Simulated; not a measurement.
# BaSnAg2Se4, a composed functional: a self-consistent calculation at fixed positions

Program: an electronic-structure code (development build), plane waves with its own PAW datasets. The cell is disordered. It was generated, and needn't be a real material.

## Input

Lengths are in Å, energies in eV and positions fractional. Keys for the starting density, mixing and convergence are left out.

```yaml
crystal:
  lattice:
    - [7.116989, -0.467521, 0.759848]
    - [-0.534042, 5.288965, 0.985195]
    - [-0.80018, 0.565322, 6.497396]
  atoms:
    - { symbol: Ba, position: [0.588884, 0.187309, 0.382087] }
    - { symbol: Sn, position: [0.905377, 0.780231, 0.214846] }
    - { symbol: Ag, position: [0.959815, 0.19368, 0.776712] }
    - { symbol: Ag, position: [0.107047, 0.295638, 0.281598] }
    - { symbol: Se, position: [0.193173, 0.764685, 0.904725] }
    - { symbol: Se, position: [0.57808, 0.928497, 0.954483] }
    - { symbol: Se, position: [0.823318, 0.700119, 0.669706] }
    - { symbol: Se, position: [0.326646, 0.524594, 0.618244] }
kpoints:
  mp_grid: { grid: [3, 4, 3], shift: [0.0, 0.5, 0.0] }
magnetization:
  spin_polarized: false
scf:
  occupations: { method: cold, width: 0.0311 }
  lower_state_search: "off"
hamiltonian:
  pseudopotentials: { kind: paw }
  xc: { exchange: { rpw86: 0.45, b88: 0.55 }, correlation: pbe }
basis:
  ecutwfc: 420
```

## Result

- Free energy: -49250.5403 eV per cell, -6156.3175 eV per atom (its zero depends on the PAW datasets)
- Energy extrapolated to zero smearing: -49250.5400 eV per cell
- Valence electrons: 126
- k-points at the start of the run: 18
- Spin: not polarised

Electrons near each atom are the smooth valence density's integral over a sphere (radii in Å: Ba 1.40, Sn 1.40, Ag 1.40, Se 1.40). The spheres may overlap, only waves up to 11 Å⁻¹ are summed, and the values aren't ionic charges.

| Atom | Electrons |
|---|---|
| Ba 1 | 7.30 |
| Sn 2 | 12.09 |
| Ag 3 | 17.85 |
| Ag 4 | 17.87 |
| Se 5 | 14.70 |
| Se 6 | 14.82 |
| Se 7 | 14.79 |
| Se 8 | 14.76 |

Long-wave Fourier components of the smooth valence density, as its integral over the cell times exp(-iG·r), in electrons:

| h k l | d, Å | Re | Im |
|---|---|---|---|
| 1 0 0 | 7.098 | 26.0 | -2.18 |
| 0 0 1 | 6.314 | 4.79 | 18.2 |
| 0 1 0 | 5.143 | 1.40 | 9.11 |
| 1 0 1 | 4.762 | -2.72 | -1.83 |
| 1 0 -1 | 4.675 | 2.67 | 2.43 |
| 0 1 1 | 4.669 | 9.70 | 13.5 |
| 1 -1 0 | 4.478 | 4.27 | 27.5 |
| 1 -1 -1 | 4.125 | -10.1 | 6.94 |
| 1 1 0 | 3.909 | -12.2 | 9.04 |
| 1 1 1 | 3.709 | 5.65 | 13.4 |
| 2 0 0 | 3.549 | 4.40 | -0.80 |
| 0 1 -1 | 3.538 | 35.8 | 14.9 |
| 1 -1 1 | 3.312 | -27.4 | -4.54 |
| 0 0 2 | 3.157 | -23.2 | 5.18 |

This state isn't known to be the ground state.
